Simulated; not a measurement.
# Si2In4S8, a composed functional: a self-consistent calculation at fixed positions

Program: an electronic-structure code (development build), plane waves with its own PAW datasets. The cell is a known structure type with other elements put in, at an estimated volume, with no exact symmetry. It was generated, and needn't be a real material.

## Input

Lengths are in Å, energies in eV and positions fractional. Keys for the starting density, mixing and convergence are left out.

```yaml
crystal:
  lattice:
    - [0.01621156, 5.38500254, 5.22950807]
    - [5.3611297, 0.02909694, 5.21662268]
    - [5.3874629, 5.39845136, 0.00276375]
  atoms:
    - { symbol: Si, position: [0.994609, 0.995637, 0.999834] }
    - { symbol: Si, position: [0.245398, 0.242551, 0.265949] }
    - { symbol: In, position: [0.621609, 0.61995, 0.634491] }
    - { symbol: In, position: [0.116805, 0.636252, 0.618531] }
    - { symbol: In, position: [0.627436, 0.632811, 0.12499] }
    - { symbol: In, position: [0.625534, 0.124728, 0.618726] }
    - { symbol: S, position: [0.396597, 0.392625, 0.37967] }
    - { symbol: S, position: [0.411827, 0.877261, 0.846998] }
    - { symbol: S, position: [0.369052, 0.396274, 0.835277] }
    - { symbol: S, position: [0.868623, 0.412503, 0.871069] }
    - { symbol: S, position: [0.844912, 0.389926, 0.382486] }
    - { symbol: S, position: [0.848961, 0.871439, 0.859926] }
    - { symbol: S, position: [0.390538, 0.828075, 0.390098] }
    - { symbol: S, position: [0.851937, 0.865177, 0.417615] }
kpoints:
  mp_grid: { grid: [3, 3, 3], shift: [0.0, 0.5, 0.5] }
magnetization:
  spin_polarized: false
scf:
  occupations: { method: fermi_dirac, width: 0.0164 }
  lower_state_search: "off"
hamiltonian:
  pseudopotentials: { kind: paw }
  xc:
    exchange: { pbe: { weight: 1.0, kappa: 0.792, mu: 0.2453 } }
    correlation: pbesol
basis:
  ecutwfc: 420
```

## Result

- Free energy: -31074.1900 eV per cell, -2219.5850 eV per atom (its zero depends on the PAW datasets)
- Energy extrapolated to zero smearing: -31074.1876 eV per cell
- Valence electrons: 108
- k-points at the start of the run: 14
- Spin: not polarised

Electrons near each atom are the smooth valence density's integral over a sphere (radii in Å: Si 1.40, In 1.40, S 1.32). The spheres may overlap, only waves up to 11 Å⁻¹ are summed, and the values aren't ionic charges.

| Atom | Electrons |
|---|---|
| Si 1 | 2.87 |
| Si 2 | 2.89 |
| In 3 | 11.57 |
| In 4 | 11.64 |
| In 5 | 11.65 |
| In 6 | 11.66 |
| S 7 | 5.45 |
| S 8 | 5.46 |
| S 9 | 5.40 |
| S 10 | 5.43 |
| S 11 | 5.44 |
| S 12 | 5.49 |
| S 13 | 5.48 |
| S 14 | 5.48 |

Long-wave Fourier components of the smooth valence density, as its integral over the cell times exp(-iG·r), in electrons:

| h k l | d, Å | Re | Im |
|---|---|---|---|
| 1 1 1 | 6.161 | -16.8 | -16.7 |
| 0 0 1 | 6.157 | -16.7 | 16.1 |
| 1 0 0 | 6.137 | -15.8 | 16.6 |
| 0 1 0 | 6.117 | -15.2 | 16.8 |
| 1 0 1 | 5.377 | 0.50 | 0.18 |
| 0 1 1 | 5.366 | -0.99 | 0.33 |
| 1 1 0 | 5.222 | -0.82 | 0.02 |
| 1 1 2 | 3.813 | 4.17 | 1.71 |
| 1 -1 0 | 3.783 | 3.89 | 0.64 |
| 2 1 1 | 3.752 | 4.07 | -0.38 |
| 1 0 -1 | 3.746 | 3.97 | 0.44 |
| 0 1 -1 | 3.740 | 3.95 | -0.79 |
| 1 2 1 | 3.739 | 4.19 | -1.91 |
| 2 1 2 | 3.242 | 11.9 | -13.1 |

This state isn't known to be the ground state.
